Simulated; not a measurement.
# AgBi, r2SCAN: a self-consistent calculation at fixed positions

Program: an electronic-structure code (development build), plane waves with its own PAW datasets. The cell is a known structure type with other elements put in, at an estimated volume, with no exact symmetry. It was generated, and needn't be a real material.

## Input

Lengths are in Å, energies in eV and positions fractional. Keys for the starting density, mixing and convergence are left out.

```yaml
crystal:
  lattice:
    - [-0.0140178, 3.04101158, 3.05834676]
    - [3.05038665, -0.06764576, 3.11197371]
    - [3.00717511, 3.05142699, -0.0244332]
  atoms:
    - { symbol: Ag, position: [0.941918, 0.948913, 0.03975] }
    - { symbol: Bi, position: [0.516278, 0.51408, 0.499673] }
kpoints:
  mp_grid: { grid: [5, 5, 5], shift: [0.0, 0.0, 0.0] }
magnetization:
  spin_polarized: false
scf:
  occupations: { method: fermi_dirac }
  lower_state_search: "off"
hamiltonian:
  pseudopotentials: { kind: paw }
  xc: r2scan
basis:
  ecutwfc: 500
```

## Result

- Free energy: -20014.2328 eV per cell, -10007.1164 eV per atom (its zero depends on the PAW datasets)
- Energy extrapolated to zero smearing: -20014.2128 eV per cell
- Valence electrons: 34
- k-points at the start of the run: 63
- Spin: not polarised

Electrons near each atom are the smooth valence density's integral over a sphere (radii in Å: Ag 1.40, Bi 1.40). The spheres may overlap, only waves up to 11 Å⁻¹ are summed, and the values aren't ionic charges.

| Atom | Electrons |
|---|---|
| Ag 1 | 18.03 |
| Bi 2 | 12.76 |

Long-wave Fourier components of the smooth valence density, as its integral over the cell times exp(-iG·r), in electrons:

| h k l | d, Å | Re | Im |
|---|---|---|---|
| 0 1 0 | 3.609 | 4.12 | 5.32 |
| 0 0 1 | 3.541 | 4.37 | -3.50 |
| 1 0 0 | 3.527 | 3.93 | 5.95 |
| 1 1 1 | 3.505 | 3.66 | 7.63 |
| 1 1 0 | 3.096 | 17.9 | 6.70 |
| 1 0 1 | 3.079 | 20.8 | 0.68 |
| 0 1 1 | 3.035 | 20.6 | 0.23 |
| 0 1 -1 | 2.211 | 13.2 | 4.69 |
| 1 -1 0 | 2.182 | 14.5 | 0.34 |
| 1 2 1 | 2.178 | 11.7 | 5.04 |
| 1 0 -1 | 2.158 | 12.5 | 4.82 |
| 2 1 1 | 2.156 | 11.2 | 5.21 |
| 1 1 2 | 2.142 | 13.9 | 0.78 |
| 1 2 0 | 1.884 | 0.37 | 7.56 |

This state isn't known to be the ground state.
